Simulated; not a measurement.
# Ti2Ge2Dy2, PBE +U: a self-consistent calculation at fixed positions

Program: an electronic-structure code (development build), plane waves with its own PAW datasets. The cell is strained, with displaced atoms. It was generated, and needn't be a real material.

## Input

Lengths are in Å, energies in eV and positions fractional. Keys for the starting density, mixing and convergence are left out.

```yaml
crystal:
  lattice:
    - [4.040777, -0.00263, 0.002471]
    - [-0.00263, 4.051573, -0.010494]
    - [0.004658, -0.019786, 7.631311]
  atoms:
    - { symbol: Ti, position: [0.726794, 0.290417, 0.001807], spin: 1.0 }
    - { symbol: Ti, position: [0.253824, 0.771467, 0.998048], spin: 1.0 }
    - { symbol: Ge, position: [0.282021, 0.276106, 0.257208], spin: 0.0 }
    - { symbol: Ge, position: [0.722782, 0.779523, 0.738229], spin: 0.0 }
    - { symbol: Dy, position: [0.218709, 0.247659, 0.684675], spin: 5.0 }
    - { symbol: Dy, position: [0.750384, 0.758435, 0.348413], spin: 5.0 }
kpoints:
  mp_grid: { grid: [5, 5, 3], shift: [0.5, 0.0, 0.0] }
magnetization:
  spin_polarized: true
scf:
  occupations: { method: methfessel_paxton, width: 0.0786 }
hamiltonian:
  pseudopotentials: { kind: paw }
  xc: pbe
  hubbard:
    projectors: all-electron-ortho-atomic
    sites:
      - { species: Dy, l: f, u_eff: 3.23 }
      - { species: Ti, l: d, u_eff: 3.79 }
basis:
  ecutwfc: 420
```

## Result

- Free energy: -34795.7448 eV per cell, -5799.2908 eV per atom (its zero depends on the PAW datasets)
- Energy extrapolated to zero smearing: -34795.7451 eV per cell
- Valence electrons: 92
- k-points at the start of the run: 38
- Spin: collinear
- Total spin moment of the cell: about 8.2 μB

Electrons near each atom are the smooth valence density's integral over a sphere (radii in Å: Ti 1.40, Ge 1.40, Dy 1.40). The spheres may overlap, only waves up to 11 Å⁻¹ are summed, and the values aren't ionic charges. The spin moments are the program's own, from other spheres that don't overlap.

| Atom | Electrons | Spin moment, μB |
|---|---|---|
| Ti 1 | 10.86 | -1.05 |
| Ti 2 | 10.84 | -1.12 |
| Ge 3 | 13.14 | 0.03 |
| Ge 4 | 13.20 | 0.03 |
| Dy 5 | 17.82 | 5.09 |
| Dy 6 | 17.77 | 5.14 |

Long-wave Fourier components of the smooth valence density, as its integral over the cell times exp(-iG·r), in electrons:

| h k l | d, Å | Re | Im |
|---|---|---|---|
| 0 0 1 | 7.631 | 2.47 | 1.86 |
| 0 1 0 | 4.051 | 0.21 | 0.13 |
| 1 0 0 | 4.041 | -2.76 | 0.25 |
| 0 0 2 | 3.816 | -19.4 | 2.48 |
| 0 1 -1 | 3.586 | -4.68 | -5.99 |
| 1 0 1 | 3.573 | 1.03 | -0.20 |
| 0 1 1 | 3.571 | 1.57 | 0.72 |
| 1 0 -1 | 3.569 | -5.59 | -5.87 |
| 1 -1 0 | 2.863 | 28.9 | 2.27 |
| 1 1 0 | 2.859 | -28.3 | -0.15 |
| 0 1 -2 | 2.785 | 16.5 | 4.31 |
| 1 0 2 | 2.776 | -16.3 | 2.37 |
| 1 0 -2 | 2.772 | 17.6 | 5.48 |
| 0 1 2 | 2.771 | -19.0 | 4.51 |

This state isn't known to be the ground state. An open f shell has many self-consistent states, and a run often ends in a higher one.
